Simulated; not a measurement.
# Te4DyS2, PBE: a self-consistent calculation at fixed positions

Program: an electronic-structure code (development build), plane waves with its own PAW datasets. The cell is a crystal's, with a point defect. It was generated, and needn't be a real material.

## Input

Lengths are in Å, energies in eV and positions fractional. Keys for the starting density, mixing and convergence are left out.

```yaml
crystal:
  lattice:
    - [4.146334, -0.042432, 0.008136]
    - [2.197944, -12.193083, -0.006345]
    - [-0.008134, -0.00354, -4.276782]
  atoms:
    - { symbol: Te, position: [0.524048, 0.827022, 0.772745] }
    - { symbol: Te, position: [0.413264, 0.163535, 0.22051] }
    - { symbol: Te, position: [0.924159, 0.128507, 0.713955] }
    - { symbol: Te, position: [0.065744, 0.862825, 0.238431] }
    - { symbol: Dy, position: [0.201184, 0.633586, 0.766211] }
    - { symbol: S, position: [0.335536, 0.400228, 0.734611] }
    - { symbol: S, position: [0.714017, 0.615129, 0.238782] }
kpoints:
  mp_grid: { grid: [5, 2, 4], shift: [0.0, 0.0, 0.0] }
magnetization:
  spin_polarized: false
scf:
  occupations: { method: fermi_dirac }
  lower_state_search: "off"
hamiltonian:
  pseudopotentials: { kind: paw }
  xc: pbe
basis:
  ecutwfc: 420
```

## Result

- Free energy: -40326.8570 eV per cell, -5760.9796 eV per atom (its zero depends on the PAW datasets)
- Energy extrapolated to zero smearing: -40326.4061 eV per cell
- Valence electrons: 96
- k-points at the start of the run: 22
- Spin: not polarised

Electrons near each atom are the smooth valence density's integral over a sphere (radii in Å: Te 1.40, Dy 1.40, S 1.32). The spheres may overlap, only waves up to 11 Å⁻¹ are summed, and the values aren't ionic charges.

| Atom | Electrons |
|---|---|
| Te 1 | 14.13 |
| Te 2 | 13.94 |
| Te 3 | 13.97 |
| Te 4 | 14.06 |
| Dy 5 | 17.80 |
| S 6 | 4.91 |
| S 7 | 5.18 |

Long-wave Fourier components of the smooth valence density, as its integral over the cell times exp(-iG·r), in electrons:

| h k l | d, Å | Re | Im |
|---|---|---|---|
| 0 1 0 | 12.170 | 13.8 | 15.7 |
| 0 2 0 | 6.085 | -16.5 | -18.3 |
| 0 0 1 | 4.277 | 3.56 | 15.1 |
| 1 1 0 | 4.101 | 9.78 | 10.6 |
| 1 0 0 | 4.073 | 1.28 | -17.4 |
| 0 3 0 | 4.057 | -25.8 | 4.56 |
| 0 1 1 | 4.037 | -9.61 | -6.69 |
| 0 1 -1 | 4.033 | 8.96 | 14.1 |
| 1 2 0 | 3.723 | 3.06 | -2.48 |
| 1 -1 0 | 3.661 | -4.36 | 4.65 |
| 0 2 1 | 3.502 | 8.34 | -0.20 |
| 0 2 -1 | 3.496 | -12.3 | 1.55 |
| 1 3 0 | 3.189 | 13.8 | -1.93 |
| 1 -2 0 | 3.125 | 11.4 | 7.83 |

This state isn't known to be the ground state.
